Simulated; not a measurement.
# CdNi3N, PBE0: a self-consistent calculation at fixed positions

Program: an electronic-structure code (development build), plane waves with its own PAW datasets. The cell matches entry 1563188 of the Crystallography Open Database, at 1.042 times its volume per atom.

## Input

Lengths are in Å, energies in eV and positions fractional. Keys for the starting density, mixing and convergence are left out.

```yaml
crystal:
  lattice:
    - [3.901801, 0.0, 0.0]
    - [0.0, 3.901801, 0.0]
    - [0.0, 0.0, 3.901801]
  atoms:
    - { symbol: Cd, position: [0.0, 0.0, 0.0], spin: 0.0 }
    - { symbol: Ni, position: [0.0, 0.5, 0.5], spin: 2.0 }
    - { symbol: Ni, position: [0.5, 0.0, 0.5], spin: 2.0 }
    - { symbol: Ni, position: [0.5, 0.5, 0.0], spin: 2.0 }
    - { symbol: "N", position: [0.5, 0.5, 0.5], spin: 0.0 }
kpoints:
  mp_grid: { grid: [5, 5, 5], shift: [0, 0, 0] }
magnetization:
  spin_polarized: true
scf:
  occupations: { method: gaussian, width: 0.1382 }
hamiltonian:
  pseudopotentials: { kind: paw }
  xc: pbe0
basis:
  ecutwfc: 420
```

## Result

- Free energy: -26155.3829 eV per cell, -5231.0766 eV per atom (its zero depends on the PAW datasets)
- Energy extrapolated to zero smearing: -26155.3797 eV per cell
- Valence electrons: 79
- k-points at the start of the run: 10
- Spin: collinear
- Total spin moment of the cell: about 1.3 μB

Electrons near each atom are the smooth valence density's integral over a sphere (radii in Å: Cd 1.40, Ni 1.38, N 1.02). The spheres may overlap, only waves up to 11 Å⁻¹ are summed, and the values aren't ionic charges. The spin moments are the program's own, from other spheres that don't overlap.

| Atom | Electrons | Spin moment, μB |
|---|---|---|
| Cd 1 | 18.87 | -0.04 |
| Ni 2 | 17.96 | 0.54 |
| Ni 3 | 17.96 | 0.54 |
| Ni 4 | 17.96 | 0.54 |
| N 5 | 5.04 | -0.23 |

Long-wave Fourier components of the smooth valence density, as its integral over the cell times exp(-iG·r), in electrons:

| h k l | d, Å | Re | Im |
|---|---|---|---|
| 0 0 1 | 3.902 | -3.48 | 0.00 |
| 0 1 0 | 3.902 | -3.48 | 0.00 |
| 1 0 0 | 3.902 | -3.48 | 0.00 |
| 0 1 1 | 2.759 | 2.67 | 0.00 |
| 0 1 -1 | 2.759 | 2.67 | 0.00 |
| 1 0 1 | 2.759 | 2.67 | 0.00 |
| 1 0 -1 | 2.759 | 2.67 | 0.00 |
| 1 1 0 | 2.759 | 2.67 | 0.00 |
| 1 -1 0 | 2.759 | 2.67 | 0.00 |
| 1 1 1 | 2.253 | 42.6 | 0.00 |
| 1 1 -1 | 2.253 | 42.6 | 0.00 |
| 1 -1 1 | 2.253 | 42.6 | 0.00 |
| 1 -1 -1 | 2.253 | 42.6 | 0.00 |
| 0 0 2 | 1.951 | 41.8 | 0.00 |

This state isn't known to be the ground state.
